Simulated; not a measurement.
# AgBr, a composed functional: a self-consistent calculation at fixed positions

Program: an electronic-structure code (development build), plane waves with its own PAW datasets. The cell is a known structure type with other elements put in, at an estimated volume. It was generated, and needn't be a real material.

## Input

Lengths are in Å, energies in eV and positions fractional. Keys for the starting density, mixing and convergence are left out.

```yaml
crystal:
  lattice:
    - [3.652562, 0.0, 0.0]
    - [0.0, 3.652562, 0.0]
    - [0.0, 0.0, 3.652562]
  atoms:
    - { symbol: Ag, position: [0.5, 0.5, 0.5] }
    - { symbol: Br, position: [0.0, 0.0, 0.0] }
kpoints:
  mp_grid: { grid: [5, 5, 5], shift: [0.5, 0.5, 0.5] }
magnetization:
  spin_polarized: false
scf:
  occupations: { method: fermi_dirac }
  lower_state_search: "off"
hamiltonian:
  pseudopotentials: { kind: paw }
  xc: { exchange: { slater: 0.24, pbe: 0.76 }, correlation: pbesol }
basis:
  ecutwfc: 420
```

## Result

- Free energy: -10313.9252 eV per cell, -5156.9626 eV per atom (its zero depends on the PAW datasets)
- Energy extrapolated to zero smearing: -10313.9252 eV per cell
- Valence electrons: 26
- k-points at the start of the run: 10
- Spin: not polarised

Electrons near each atom are the smooth valence density's integral over a sphere (radii in Å: Ag 1.40, Br 1.40). The spheres may overlap, only waves up to 11 Å⁻¹ are summed, and the values aren't ionic charges.

| Atom | Electrons |
|---|---|
| Ag 1 | 17.74 |
| Br 2 | 5.98 |

Long-wave Fourier components of the smooth valence density, as its integral over the cell times exp(-iG·r), in electrons:

| h k l | d, Å | Re | Im |
|---|---|---|---|
| 0 0 1 | 3.653 | -10.4 | 0.00 |
| 0 1 0 | 3.653 | -10.4 | 0.00 |
| 1 0 0 | 3.653 | -10.4 | 0.00 |
| 0 1 1 | 2.583 | 13.2 | 0.00 |
| 0 1 -1 | 2.583 | 13.2 | 0.00 |
| 1 0 1 | 2.583 | 13.2 | 0.00 |
| 1 0 -1 | 2.583 | 13.2 | 0.00 |
| 1 1 0 | 2.583 | 13.2 | 0.00 |
| 1 -1 0 | 2.583 | 13.2 | 0.00 |
| 1 1 1 | 2.109 | -8.10 | 0.00 |
| 1 1 -1 | 2.109 | -8.10 | 0.00 |
| 1 -1 1 | 2.109 | -8.10 | 0.00 |
| 1 -1 -1 | 2.109 | -8.10 | 0.00 |
| 0 0 2 | 1.826 | 7.79 | 0.00 |

This state isn't known to be the ground state.
